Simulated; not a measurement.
# GeCoIn4Pt8, r2SCAN: a self-consistent calculation at fixed positions

Program: an electronic-structure code (development build), plane waves with its own PAW datasets. The cell is a crystal's, with a point defect. It was generated, and needn't be a real material.

## Input

Lengths are in Å, energies in eV and positions fractional. Keys for the starting density, mixing and convergence are left out.

```yaml
crystal:
  lattice:
    - [-0.079256, 4.962002, 5.005801]
    - [4.972842, -0.039319, 4.965865]
    - [4.964763, 4.913987, -0.031241]
  atoms:
    - { symbol: Ge, position: [0.147616, 0.103697, 0.108897] }
    - { symbol: Co, position: [0.83971, 0.899943, 0.898812] }
    - { symbol: In, position: [0.518933, 0.499608, 0.472346] }
    - { symbol: In, position: [0.992825, 0.508311, 0.505571] }
    - { symbol: In, position: [0.498852, 0.538987, 0.957745] }
    - { symbol: In, position: [0.534936, 0.953372, 0.495944] }
    - { symbol: Pt, position: [0.232906, 0.259091, 0.303831] }
    - { symbol: Pt, position: [0.262688, 0.766578, 0.732314] }
    - { symbol: Pt, position: [0.268194, 0.268372, 0.712398] }
    - { symbol: Pt, position: [0.726474, 0.298214, 0.742529] }
    - { symbol: Pt, position: [0.728321, 0.267584, 0.237212] }
    - { symbol: Pt, position: [0.740881, 0.7345, 0.739384] }
    - { symbol: Pt, position: [0.245935, 0.751783, 0.25809] }
    - { symbol: Pt, position: [0.747174, 0.723839, 0.295496] }
kpoints:
  mp_grid: { grid: [3, 3, 3], shift: [0.5, 0.0, 0.0] }
magnetization:
  spin_polarized: false
scf:
  occupations: { method: gaussian, width: 0.1557 }
  lower_state_search: "off"
hamiltonian:
  pseudopotentials: { kind: paw }
  xc: r2scan
basis:
  ecutwfc: 500
```

## Result

- Free energy: -132158.5934 eV per cell, -9439.8995 eV per atom (its zero depends on the PAW datasets)
- Energy extrapolated to zero smearing: -132158.5455 eV per cell
- Valence electrons: 227
- k-points at the start of the run: 14
- Spin: not polarised

Electrons near each atom are the smooth valence density's integral over a sphere (radii in Å: Ge 1.40, Co 1.39, In 1.40, Pt 1.40). The spheres may overlap, only waves up to 11 Å⁻¹ are summed, and the values aren't ionic charges.

| Atom | Electrons |
|---|---|
| Ge 1 | 14.00 |
| Co 2 | 16.88 |
| In 3 | 12.61 |
| In 4 | 12.91 |
| In 5 | 12.71 |
| In 6 | 12.87 |
| Pt 7 | 17.24 |
| Pt 8 | 17.35 |
| Pt 9 | 17.31 |
| Pt 10 | 17.48 |
| Pt 11 | 17.25 |
| Pt 12 | 17.72 |
| Pt 13 | 17.58 |
| Pt 14 | 17.81 |

Long-wave Fourier components of the smooth valence density, as its integral over the cell times exp(-iG·r), in electrons:

| h k l | d, Å | Re | Im |
|---|---|---|---|
| 1 0 0 | 5.825 | -12.4 | 7.18 |
| 0 1 0 | 5.764 | -10.9 | 8.51 |
| 0 0 1 | 5.750 | -16.2 | 3.49 |
| 1 1 1 | 5.703 | 17.3 | 2.25 |
| 0 1 1 | 5.008 | 8.22 | -0.88 |
| 1 1 0 | 5.001 | -1.00 | -8.06 |
| 1 0 1 | 4.957 | -1.58 | -0.69 |
| 1 0 -1 | 3.564 | 22.7 | 8.99 |
| 1 -1 0 | 3.554 | 24.8 | -2.87 |
| 2 1 1 | 3.523 | -24.8 | 3.22 |
| 0 1 -1 | 3.518 | 26.9 | 2.09 |
| 1 2 1 | 3.514 | -25.8 | 4.29 |
| 1 1 2 | 3.492 | -27.6 | -1.22 |
| 1 -1 -1 | 3.043 | 24.4 | -2.03 |

This state isn't known to be the ground state.
